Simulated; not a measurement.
# VF3K, a composed functional: a self-consistent calculation at fixed positions

Program: an electronic-structure code (development build), plane waves with its own PAW datasets. The cell is strained, with displaced atoms. It was generated, and needn't be a real material.

## Input

Lengths are in Å, energies in eV and positions fractional. Keys for the starting density, mixing and convergence are left out.

```yaml
crystal:
  lattice:
    - [4.161031, 0.0061, -0.003005]
    - [0.0061, 4.158999, 0.016884]
    - [-0.003005, 0.016884, 4.144297]
  atoms:
    - { symbol: V, position: [0.497251, 0.484766, 0.507564], spin: 2.0 }
    - { symbol: F, position: [0.5086, 0.4917, 0.009877], spin: 0.0 }
    - { symbol: F, position: [0.004287, 0.493274, 0.510232], spin: 0.0 }
    - { symbol: F, position: [0.506986, 0.982711, 0.4831], spin: 0.0 }
    - { symbol: K, position: [0.000453, 0.997309, 0.003587], spin: 0.0 }
kpoints:
  mp_grid: { grid: [4, 4, 4], shift: [0, 0, 0] }
magnetization:
  spin_polarized: true
scf:
  occupations: { method: fermi_dirac }
hamiltonian:
  pseudopotentials: { kind: paw }
  xc:
    exchange: pbe
    correlation: pbe
    exx: { coeff: 0.456, omega: 0.106 }
basis:
  ecutwfc: 420
```

## Result

- Free energy: -6882.1197 eV per cell, -1376.4239 eV per atom (its zero depends on the PAW datasets)
- Energy extrapolated to zero smearing: -6882.1197 eV per cell
- Valence electrons: 43
- k-points at the start of the run: 36
- Spin: collinear
- Total spin moment of the cell: about 3.0 μB

Electrons near each atom are the smooth valence density's integral over a sphere (radii in Å: V 1.40, F 0.96, K 1.40). The spheres may overlap, only waves up to 11 Å⁻¹ are summed, and the values aren't ionic charges. The spin moments are the program's own, from other spheres that don't overlap.

| Atom | Electrons | Spin moment, μB |
|---|---|---|
| V 1 | 12.24 | 2.29 |
| F 2 | 6.81 | 0.03 |
| F 3 | 6.81 | 0.02 |
| F 4 | 6.81 | 0.02 |
| K 5 | 7.82 | 0.00 |

Long-wave Fourier components of the smooth valence density, as its integral over the cell times exp(-iG·r), in electrons:

| h k l | d, Å | Re | Im |
|---|---|---|---|
| 1 0 0 | 4.161 | -9.88 | 0.26 |
| 0 1 0 | 4.159 | -9.88 | -0.75 |
| 0 0 1 | 4.144 | -9.84 | -0.33 |
| 0 1 1 | 2.948 | 7.85 | -0.88 |
| 1 1 0 | 2.946 | 7.69 | 0.56 |
| 1 0 -1 | 2.938 | 7.63 | -0.44 |
| 1 -1 0 | 2.937 | 7.73 | -0.11 |
| 1 0 1 | 2.934 | 7.75 | 1.12 |
| 0 1 -1 | 2.924 | 7.59 | 1.32 |
| 1 1 1 | 2.406 | 11.2 | -0.23 |
| 1 -1 -1 | 2.404 | 11.1 | -1.24 |
| 1 1 -1 | 2.396 | 11.3 | -0.53 |
| 1 -1 1 | 2.389 | 11.2 | -0.94 |
| 2 0 0 | 2.080 | 21.9 | -0.86 |

This state isn't known to be the ground state.
